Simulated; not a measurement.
# In2Sb4S8Br2, a composed functional: a self-consistent calculation at fixed positions

Program: an electronic-structure code (development build), plane waves with its own PAW datasets. The cell is a known structure type with other elements put in, at an estimated volume, with no exact symmetry. It was generated, and needn't be a real material.

## Input

Lengths are in Å, energies in eV and positions fractional. Keys for the starting density, mixing and convergence are left out.

```yaml
crystal:
  lattice:
    - [-0.00898262, 3.83648477, -0.00966556]
    - [10.05054379, -1.94167614, 0.0322607]
    - [-4.42611585, 1.95394991, -10.03262977]
  atoms:
    - { symbol: In, position: [0.297061, 0.114814, 0.430308] }
    - { symbol: In, position: [0.696042, 0.909936, 0.570082] }
    - { symbol: Sb, position: [0.039783, 0.316872, 0.227109] }
    - { symbol: Sb, position: [0.941555, 0.682944, 0.781224] }
    - { symbol: Sb, position: [0.697461, 0.31118, 0.913516] }
    - { symbol: Sb, position: [0.340184, 0.671396, 0.074058] }
    - { symbol: S, position: [0.209352, 0.075047, 0.662169] }
    - { symbol: S, position: [0.75968, 0.91379, 0.348042] }
    - { symbol: S, position: [0.305497, 0.504639, 0.874634] }
    - { symbol: S, position: [0.669788, 0.483775, 0.124589] }
    - { symbol: S, position: [0.082109, 0.16284, 0.973274] }
    - { symbol: S, position: [0.907282, 0.816305, 0.014091] }
    - { symbol: S, position: [0.495213, 0.156539, 0.230116] }
    - { symbol: S, position: [0.516868, 0.875402, 0.786815] }
    - { symbol: Br, position: [0.884182, 0.303584, 0.506628] }
    - { symbol: Br, position: [0.098445, 0.67314, 0.473221] }
kpoints:
  mp_grid: { grid: [5, 2, 2], shift: [0.0, 0.5, 0.0] }
magnetization:
  spin_polarized: false
scf:
  occupations: { method: gaussian, width: 0.1255 }
  lower_state_search: "off"
hamiltonian:
  pseudopotentials: { kind: paw }
  xc: { exchange: r2scan, correlation: pbesol }
basis:
  ecutwfc: 500
```

## Result

- Free energy: -50148.7302 eV per cell, -3134.2956 eV per atom (its zero depends on the PAW datasets)
- Energy extrapolated to zero smearing: -50148.7302 eV per cell
- Valence electrons: 148
- k-points at the start of the run: 10
- Spin: not polarised

Electrons near each atom are the smooth valence density's integral over a sphere (radii in Å: In 1.40, Sb 1.40, S 1.32, Br 1.40). The spheres may overlap, only waves up to 11 Å⁻¹ are summed, and the values aren't ionic charges.

| Atom | Electrons |
|---|---|
| In 1 | 11.47 |
| In 2 | 11.49 |
| Sb 3 | 12.94 |
| Sb 4 | 12.92 |
| Sb 5 | 13.05 |
| Sb 6 | 13.18 |
| S 7 | 5.44 |
| S 8 | 5.38 |
| S 9 | 5.61 |
| S 10 | 5.50 |
| S 11 | 5.29 |
| S 12 | 5.44 |
| S 13 | 5.50 |
| S 14 | 5.27 |
| Br 15 | 6.25 |
| Br 16 | 6.13 |

Long-wave Fourier components of the smooth valence density, as its integral over the cell times exp(-iG·r), in electrons:

| h k l | d, Å | Re | Im |
|---|---|---|---|
| 0 0 1 | 10.016 | 9.16 | 0.59 |
| 0 1 0 | 9.181 | 1.76 | -2.83 |
| 0 1 -1 | 8.770 | -10.5 | -0.20 |
| 0 1 1 | 5.711 | -46.6 | 4.31 |
| 0 1 -2 | 5.417 | -7.83 | 1.61 |
| 0 2 -1 | 5.015 | -14.9 | -2.91 |
| 0 0 2 | 5.008 | 10.0 | 5.21 |
| 0 2 0 | 4.590 | -24.1 | -2.87 |
| 0 2 -2 | 4.385 | -0.99 | 1.92 |
| 0 1 2 | 3.796 | 18.0 | 1.21 |
| 1 -1 1 | 3.753 | 9.05 | 0.21 |
| 1 0 0 | 3.743 | 8.59 | 2.71 |
| 0 2 1 | 3.650 | -14.2 | 1.47 |
| 0 1 -3 | 3.649 | -18.8 | 0.02 |

This state isn't known to be the ground state.
